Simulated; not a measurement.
# Rb2Br2O6F2, LDA with spin-orbit coupling: a self-consistent calculation at fixed positions

Program: an electronic-structure code (development build), plane waves with its own PAW datasets. The cell is a known structure type with other elements put in, at an estimated volume. It was generated, and needn't be a real material.

## Input

Lengths are in Å, energies in eV and positions fractional. Keys for the starting density, mixing and convergence are left out.

```yaml
crystal:
  lattice:
    - [5.011127, 4.471287, 0.0]
    - [5.011127, -4.471287, 0.0]
    - [0.0, 0.0, -5.844359]
  atoms:
    - { symbol: Rb, position: [0.1947, 0.8053, 0.0] }
    - { symbol: Rb, position: [0.8053, 0.1947, 0.0] }
    - { symbol: Br, position: [0.2913, 0.2913, 0.7285] }
    - { symbol: Br, position: [0.7087, 0.7087, 0.2715] }
    - { symbol: O, position: [0.5323, 0.2129, 0.7792] }
    - { symbol: O, position: [0.7871, 0.4677, 0.2208] }
    - { symbol: O, position: [0.4677, 0.7871, 0.2208] }
    - { symbol: O, position: [0.2129, 0.5323, 0.7792] }
    - { symbol: F, position: [0.2744, 0.2744, 0.4173] }
    - { symbol: F, position: [0.7256, 0.7256, 0.5827] }
    - { symbol: O, position: [0.131, 0.131, 0.8278] }
    - { symbol: O, position: [0.869, 0.869, 0.1722] }
kpoints:
  mp_grid: { grid: [3, 3, 3], shift: [0.0, 0.0, 0.0] }
magnetization:
  noncollinear: true
  spin_orbit: true
scf:
  occupations: { method: fermi_dirac }
hamiltonian:
  pseudopotentials: { kind: paw_fr }
  xc: lda
basis:
  ecutwfc: 420
```

## Result

- Free energy: -16630.8328 eV per cell, -1385.9027 eV per atom (its zero depends on the PAW datasets)
- Energy extrapolated to zero smearing: -16630.7239 eV per cell
- Valence electrons: 82
- k-points at the start of the run: 10
- Spin: spinor wavefunctions, with every site's spin moment under 0.01 μB

Electrons near each atom are the smooth valence density's integral over a sphere (radii in Å: Rb 1.40, Br 1.40, O 0.95, F 0.96). The spheres may overlap, only waves up to 11 Å⁻¹ are summed, and the values aren't ionic charges.

| Atom | Electrons |
|---|---|
| Rb 1 | 7.71 |
| Rb 2 | 7.71 |
| Br 3 | 8.38 |
| Br 4 | 8.38 |
| O 5 | 5.69 |
| O 6 | 5.69 |
| O 7 | 5.69 |
| O 8 | 5.69 |
| F 9 | 6.66 |
| F 10 | 6.66 |
| O 11 | 5.68 |
| O 12 | 5.68 |

Long-wave Fourier components of the smooth valence density, as its integral over the cell times exp(-iG·r), in electrons:

| h k l | d, Å | Re | Im |
|---|---|---|---|
| 0 1 0 | 6.673 | -0.54 | 0.00 |
| 1 0 0 | 6.673 | -0.54 | 0.00 |
| 0 0 1 | 5.844 | 10.6 | 0.00 |
| 1 1 0 | 5.011 | -8.60 | 0.00 |
| 1 -1 0 | 4.471 | 13.1 | 0.00 |
| 0 1 1 | 4.396 | 24.5 | 0.00 |
| 0 1 -1 | 4.396 | -8.46 | 0.00 |
| 1 0 1 | 4.396 | 24.5 | 0.00 |
| 1 0 -1 | 4.396 | -8.46 | 0.00 |
| 1 1 1 | 3.804 | 8.64 | 0.00 |
| 1 1 -1 | 3.804 | 33.6 | 0.00 |
| 1 -1 1 | 3.551 | -15.8 | 0.00 |
| 1 -1 -1 | 3.551 | -15.8 | 0.00 |
| 0 2 0 | 3.336 | -23.6 | 0.00 |

A later search on this cell and these settings reached a lower state, so the state above isn't the ground state.
